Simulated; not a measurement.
# ErS2Tl, PBE: a self-consistent calculation at fixed positions

Program: an electronic-structure code (development build), plane waves with its own PAW datasets. The cell is strained, with displaced atoms. It was generated, and needn't be a real material.

## Input

Lengths are in Å, energies in eV and positions fractional. Keys for the starting density, mixing and convergence are left out.

```yaml
crystal:
  lattice:
    - [2.014767, 3.440056, 0.019519]
    - [-1.943009, 3.398626, 0.001521]
    - [0.010069, -2.256621, 7.384213]
  atoms:
    - { symbol: Er, position: [0.93443, 0.999931, 0.958717] }
    - { symbol: S, position: [0.286507, 0.172509, 0.831348] }
    - { symbol: S, position: [0.676137, 0.658623, 0.172371] }
    - { symbol: Tl, position: [0.480805, 0.441028, 0.492616] }
kpoints:
  mp_grid: { grid: [5, 5, 3], shift: [0.5, 0.0, 0.0] }
magnetization:
  spin_polarized: false
scf:
  occupations: { method: fermi_dirac }
  lower_state_search: "off"
hamiltonian:
  pseudopotentials: { kind: paw }
  xc: pbe
basis:
  ecutwfc: 420
```

## Result

- Free energy: -25338.0887 eV per cell, -6334.5222 eV per atom (its zero depends on the PAW datasets)
- Energy extrapolated to zero smearing: -25337.8283 eV per cell
- Valence electrons: 47
- k-points at the start of the run: 38
- Spin: not polarised

Electrons near each atom are the smooth valence density's integral over a sphere (radii in Å: Er 1.40, S 1.32, Tl 1.40). The spheres may overlap, only waves up to 11 Å⁻¹ are summed, and the values aren't ionic charges.

| Atom | Electrons |
|---|---|
| Er 1 | 20.34 |
| S 2 | 5.62 |
| S 3 | 5.29 |
| Tl 4 | 11.13 |

Long-wave Fourier components of the smooth valence density, as its integral over the cell times exp(-iG·r), in electrons:

| h k l | d, Å | Re | Im |
|---|---|---|---|
| 0 0 1 | 7.391 | 13.2 | 4.54 |
| 0 0 2 | 3.695 | 18.6 | 8.97 |
| 1 0 0 | 3.421 | 4.35 | 5.04 |
| 1 1 -1 | 3.376 | 7.80 | -1.40 |
| 0 1 0 | 3.353 | 8.11 | -3.01 |
| 1 0 -1 | 3.289 | 16.7 | 2.13 |
| 1 1 0 | 3.272 | 16.2 | 6.25 |
| 0 1 -1 | 3.250 | 17.2 | -4.39 |
| 1 0 1 | 2.947 | 21.3 | 10.4 |
| 1 1 -2 | 2.902 | 23.5 | 3.69 |
| 0 1 1 | 2.889 | 23.5 | 8.43 |
| 1 1 1 | 2.716 | 2.58 | 3.22 |
| 1 0 -2 | 2.712 | 4.65 | -1.96 |
| 0 1 -2 | 2.701 | 2.82 | -10.3 |

This state isn't known to be the ground state.
